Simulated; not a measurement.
# O2Pa2Br6, r2SCAN: a self-consistent calculation at fixed positions

Program: an electronic-structure code (development build), plane waves with its own PAW datasets. The cell matches entry 2106490 of the Crystallography Open Database, at 1.039 times its volume per atom.

## Input

Lengths are in Å, energies in eV and positions fractional. Keys for the starting density, mixing and convergence are left out.

```yaml
crystal:
  lattice:
    - [0.0, 3.92055, 0.0]
    - [8.563732, -1.960275, 0.0]
    - [3.795266, 0.0, -8.658186]
  atoms:
    - { symbol: O, position: [0.731, 0.462, 0.579] }
    - { symbol: O, position: [0.269, 0.538, 0.421] }
    - { symbol: Pa, position: [0.196, 0.392, 0.6849] }
    - { symbol: Pa, position: [0.804, 0.608, 0.3151] }
    - { symbol: Br, position: [0.33, 0.66, 0.7505] }
    - { symbol: Br, position: [0.67, 0.34, 0.2495] }
    - { symbol: Br, position: [0.6169, 0.2338, 0.9341] }
    - { symbol: Br, position: [0.3831, 0.7662, 0.0659] }
    - { symbol: Br, position: [0.0479, 0.0958, 0.6497] }
    - { symbol: Br, position: [0.9521, 0.9042, 0.3503] }
kpoints:
  mp_grid: { grid: [5, 3, 2], shift: [0.0, 0.5, 0.0] }
magnetization:
  spin_polarized: false
scf:
  occupations: { method: fermi_dirac, width: 0.0157 }
  lower_state_search: "off"
hamiltonian:
  pseudopotentials: { kind: paw }
  xc: r2scan
basis:
  ecutwfc: 500
```

## Result

- Free energy: -45226.9912 eV per cell, -4522.6991 eV per atom (its zero depends on the PAW datasets)
- Energy extrapolated to zero smearing: -45226.9912 eV per cell
- Valence electrons: 80
- k-points at the start of the run: 16
- Spin: not polarised

Electrons near each atom are the smooth valence density's integral over a sphere (radii in Å: O 0.95, Pa 1.40, Br 1.40). The spheres may overlap, only waves up to 11 Å⁻¹ are summed, and the values aren't ionic charges.

| Atom | Electrons |
|---|---|
| O 1 | 5.83 |
| O 2 | 5.83 |
| Pa 3 | 9.76 |
| Pa 4 | 9.76 |
| Br 5 | 6.14 |
| Br 6 | 6.14 |
| Br 7 | 6.11 |
| Br 8 | 6.11 |
| Br 9 | 6.10 |
| Br 10 | 6.10 |

Long-wave Fourier components of the smooth valence density, as its integral over the cell times exp(-iG·r), in electrons:

| h k l | d, Å | Re | Im |
|---|---|---|---|
| 0 0 1 | 8.658 | -15.0 | 0.00 |
| 0 1 0 | 7.843 | -23.1 | 0.00 |
| 0 1 1 | 7.501 | 25.2 | 0.00 |
| 0 1 -1 | 4.914 | -0.60 | 0.00 |
| 0 1 2 | 4.664 | -1.38 | 0.00 |
| 0 0 2 | 4.329 | -10.3 | 0.00 |
| 0 2 1 | 4.275 | -18.8 | 0.00 |
| 0 2 0 | 3.922 | 3.29 | 0.00 |
| 1 0 0 | 3.804 | 0.95 | 0.00 |
| 1 -1 0 | 3.804 | 0.95 | 0.00 |
| 0 2 2 | 3.751 | 7.24 | 0.00 |
| 1 0 1 | 3.614 | 2.27 | 0.00 |
| 1 -1 -1 | 3.614 | 2.27 | 0.00 |
| 1 -1 1 | 3.364 | -19.9 | 0.00 |

This state isn't known to be the ground state.
